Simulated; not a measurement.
# O4F4In4, r2SCAN: a self-consistent calculation at fixed positions

Program: an electronic-structure code (development build), plane waves with its own PAW datasets. The cell is a slab in vacuum. It was generated, and needn't be a real material.

## Input

Lengths are in Å, energies in eV and positions fractional. Keys for the starting density, mixing and convergence are left out.

```yaml
crystal:
  lattice:
    - [6.307433, 0.0, 0.0]
    - [2.264616, 5.051146, 0.0]
    - [0.0, 0.0, 20.81123599]
  atoms:
    - { symbol: O, position: [0.722164, 0.585959, 0.47770774] }
    - { symbol: O, position: [0.295985, 0.746344, 0.53950649] }
    - { symbol: O, position: [0.677155, 0.101259, 0.48370887] }
    - { symbol: O, position: [0.10741, 0.923745, 0.42077303] }
    - { symbol: F, position: [0.439213, 0.149435, 0.59144755] }
    - { symbol: F, position: [0.932985, 0.646594, 0.58882371] }
    - { symbol: F, position: [0.941658, 0.136493, 0.59156679] }
    - { symbol: F, position: [0.188877, 0.346493, 0.48221579] }
    - { symbol: In, position: [0.606202, 0.387367, 0.55500816] }
    - { symbol: In, position: [0.416318, 0.934384, 0.46279765] }
    - { symbol: In, position: [0.793605, 0.282702, 0.40843321] }
    - { symbol: In, position: [0.992569, 0.722994, 0.49687991] }
kpoints:
  mp_grid: { grid: [3, 4, 1], shift: [0.0, 0.0, 0.0] }
magnetization:
  spin_polarized: false
scf:
  occupations: { method: fermi_dirac }
  lower_state_search: "off"
hamiltonian:
  pseudopotentials: { kind: paw }
  xc: r2scan
efield:
  axis: 3
  dipole_correction: true
  amplitude: -0.023
basis:
  ecutwfc: 500
```

## Result

- Free energy: -27956.7233 eV per cell, -2329.7269 eV per atom (its zero depends on the PAW datasets)
- Energy extrapolated to zero smearing: -27956.6074 eV per cell
- Valence electrons: 104
- k-points at the start of the run: 7
- Spin: not polarised

Electrons near each atom are the smooth valence density's integral over a sphere (radii in Å: O 0.95, F 0.96, In 1.40). The spheres may overlap, only waves up to 11 Å⁻¹ are summed, and the values aren't ionic charges.

| Atom | Electrons |
|---|---|
| O 1 | 5.72 |
| O 2 | 5.57 |
| O 3 | 5.71 |
| O 4 | 5.60 |
| F 5 | 6.62 |
| F 6 | 6.64 |
| F 7 | 6.59 |
| F 8 | 6.78 |
| In 9 | 11.42 |
| In 10 | 11.42 |
| In 11 | 11.44 |
| In 12 | 11.71 |

Long-wave Fourier components of the smooth valence density, as its integral over the cell times exp(-iG·r), in electrons:

| h k l | d, Å | Re | Im |
|---|---|---|---|
| 0 0 1 | 20.811 | -95.4 | 2.06 |
| 0 0 2 | 10.406 | 72.5 | -3.18 |
| 0 0 3 | 6.937 | -42.8 | 2.52 |
| 1 0 0 | 5.755 | 4.12 | 10.0 |
| 1 0 1 | 5.547 | -1.90 | -9.80 |
| 1 0 -1 | 5.547 | -3.93 | -6.62 |
| 0 0 4 | 5.203 | 15.1 | 0.30 |
| 0 1 0 | 5.051 | 2.94 | -5.18 |
| 1 0 2 | 5.036 | -1.34 | 6.34 |
| 1 0 -2 | 5.036 | 1.13 | 0.76 |
| 1 1 0 | 4.924 | 8.81 | 0.20 |
| 0 1 1 | 4.909 | -2.04 | 0.00 |
| 0 1 -1 | 4.909 | -2.27 | 5.80 |
| 1 1 1 | 4.792 | -13.2 | -4.38 |

This state isn't known to be the ground state.
